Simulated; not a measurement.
# B8Os6Sc2, a composed functional: a self-consistent calculation at fixed positions

Program: an electronic-structure code (development build), plane waves with its own PAW datasets. The cell is strained, with displaced atoms. It was generated, and needn't be a real material.

## Input

Lengths are in Å, energies in eV and positions fractional. Keys for the starting density, mixing and convergence are left out.

```yaml
crystal:
  lattice:
    - [2.869123, -0.0193, -0.023317]
    - [1.473148, -5.752441, -0.105582]
    - [0.077602, -0.156351, -9.612024]
  atoms:
    - { symbol: B, position: [0.668536, 0.703581, 0.776042] }
    - { symbol: B, position: [0.307738, 0.316772, 0.251891] }
    - { symbol: Os, position: [0.170684, 0.571302, 0.379297] }
    - { symbol: Os, position: [0.791905, 0.425306, 0.88731] }
    - { symbol: Os, position: [0.894032, 0.356693, 0.583115] }
    - { symbol: Os, position: [0.119854, 0.611962, 0.119884] }
    - { symbol: B, position: [0.369202, 0.32573, 0.747899] }
    - { symbol: B, position: [0.668107, 0.772011, 0.237016] }
    - { symbol: Sc, position: [0.506159, 0.017345, 0.011488] }
    - { symbol: Sc, position: [0.432976, 0.993301, 0.490663] }
    - { symbol: B, position: [0.224852, 0.647536, 0.910115] }
    - { symbol: B, position: [0.879582, 0.305856, 0.388182] }
    - { symbol: B, position: [0.767771, 0.276913, 0.079119] }
    - { symbol: B, position: [0.089282, 0.718406, 0.615569] }
    - { symbol: Os, position: [0.983338, 0.02495, 0.743931] }
    - { symbol: Os, position: [0.894902, 0.046064, 0.262548] }
kpoints:
  mp_grid: { grid: [6, 3, 2], shift: [0.5, 0.5, 0.0] }
magnetization:
  spin_polarized: false
scf:
  occupations: { method: gaussian, width: 0.0549 }
  lower_state_search: "off"
hamiltonian:
  pseudopotentials: { kind: paw }
  xc: { exchange: r2scan, correlation: pbe }
basis:
  ecutwfc: 500
```

## Result

- Free energy: -73901.8748 eV per cell, -4618.8672 eV per atom (its zero depends on the PAW datasets)
- Energy extrapolated to zero smearing: -73901.8701 eV per cell
- Valence electrons: 142
- k-points at the start of the run: 18
- Spin: not polarised

Electrons near each atom are the smooth valence density's integral over a sphere (radii in Å: B 1.15, Os 1.40, Sc 1.40). The spheres may overlap, only waves up to 11 Å⁻¹ are summed, and the values aren't ionic charges.

| Atom | Electrons |
|---|---|
| B 1 | 3.39 |
| B 2 | 3.87 |
| Os 3 | 15.83 |
| Os 4 | 16.32 |
| Os 5 | 15.78 |
| Os 6 | 15.85 |
| B 7 | 3.67 |
| B 8 | 4.09 |
| Sc 9 | 10.14 |
| Sc 10 | 10.27 |
| B 11 | 3.88 |
| B 12 | 4.17 |
| B 13 | 3.38 |
| B 14 | 2.88 |
| Os 15 | 15.42 |
| Os 16 | 15.99 |

Long-wave Fourier components of the smooth valence density, as its integral over the cell times exp(-iG·r), in electrons:

| h k l | d, Å | Re | Im |
|---|---|---|---|
| 0 0 1 | 9.607 | -2.16 | -4.51 |
| 0 1 0 | 5.740 | -3.82 | -8.76 |
| 0 1 1 | 5.000 | 9.15 | 6.78 |
| 0 1 -1 | 4.859 | -14.4 | 4.40 |
| 0 0 2 | 4.804 | -4.14 | 2.86 |
| 0 1 2 | 3.744 | -10.9 | -6.62 |
| 0 1 -2 | 3.626 | -11.4 | 5.21 |
| 0 0 3 | 3.202 | -1.14 | 0.40 |
| 0 2 0 | 2.870 | 29.9 | -7.06 |
| 0 1 3 | 2.836 | 19.5 | -5.47 |
| 1 1 0 | 2.792 | 5.09 | 2.26 |
| 0 2 1 | 2.775 | -16.5 | -7.14 |
| 1 0 0 | 2.775 | 22.6 | 4.53 |
| 0 1 -3 | 2.759 | -7.62 | 1.59 |

This state isn't known to be the ground state.
